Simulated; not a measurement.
# AsMnF6, a composed functional: a self-consistent calculation at fixed positions

Program: an electronic-structure code (development build), plane waves with its own PAW datasets. The cell is a known structure type with other elements put in, then strained and with its atoms displaced. It was generated, and needn't be a real material.

## Input

Lengths are in Å, energies in eV and positions fractional. Keys for the starting density, mixing and convergence are left out.

```yaml
crystal:
  lattice:
    - [2.700907, 4.676309, -0.008403]
    - [-2.673004, 4.660199, -0.010516]
    - [-0.007461, -3.121683, 4.700265]
  atoms:
    - { symbol: As, position: [0.98116, 0.022464, 0.000577] }
    - { symbol: Mn, position: [0.480903, 0.537663, 0.522129] }
    - { symbol: F, position: [0.399657, 0.907309, 0.301509] }
    - { symbol: F, position: [0.993692, 0.449791, 0.265314] }
    - { symbol: F, position: [0.869844, 0.983607, 0.260982] }
    - { symbol: F, position: [0.60652, 0.24017, 0.816846] }
    - { symbol: F, position: [0.02184, 0.59449, 0.746386] }
    - { symbol: F, position: [0.171813, 0.961344, 0.709487] }
kpoints:
  mp_grid: { grid: [4, 4, 4], shift: [0.0, 0.5, 0.5] }
magnetization:
  spin_polarized: false
scf:
  occupations: { method: cold, width: 0.034 }
  lower_state_search: "off"
hamiltonian:
  pseudopotentials: { kind: paw }
  xc: { exchange: b88, correlation: pbe }
basis:
  ecutwfc: 420
```

## Result

- Free energy: -13623.7482 eV per cell, -1702.9685 eV per atom (its zero depends on the PAW datasets)
- Energy extrapolated to zero smearing: -13623.7516 eV per cell
- Valence electrons: 72
- k-points at the start of the run: 32
- Spin: not polarised

Electrons near each atom are the smooth valence density's integral over a sphere (radii in Å: As 1.40, Mn 1.40, F 0.96). The spheres may overlap, only waves up to 11 Å⁻¹ are summed, and the values aren't ionic charges.

| Atom | Electrons |
|---|---|
| As 1 | 14.35 |
| Mn 2 | 13.45 |
| F 3 | 6.61 |
| F 4 | 6.61 |
| F 5 | 6.63 |
| F 6 | 6.69 |
| F 7 | 6.61 |
| F 8 | 6.60 |

Long-wave Fourier components of the smooth valence density, as its integral over the cell times exp(-iG·r), in electrons:

| h k l | d, Å | Re | Im |
|---|---|---|---|
| 0 0 1 | 4.694 | -2.41 | 1.20 |
| 1 1 -1 | 4.436 | 8.39 | -2.45 |
| 1 0 0 | 4.431 | 9.50 | -1.55 |
| 0 1 0 | 4.408 | 6.72 | 2.19 |
| 1 0 -1 | 3.894 | 16.2 | 9.14 |
| 1 1 0 | 3.884 | 21.3 | -0.13 |
| 0 1 -1 | 3.882 | 17.2 | -2.40 |
| 1 1 -2 | 2.816 | 23.3 | 0.98 |
| 1 0 1 | 2.809 | 20.7 | 3.19 |
| 0 1 1 | 2.802 | 18.4 | -11.8 |
| 2 1 -1 | 2.700 | 8.31 | 3.70 |
| 1 -1 0 | 2.687 | 4.91 | -0.80 |
| 1 2 -1 | 2.686 | 5.29 | -4.37 |
| 1 0 -2 | 2.413 | -5.81 | 3.49 |

This state isn't known to be the ground state.
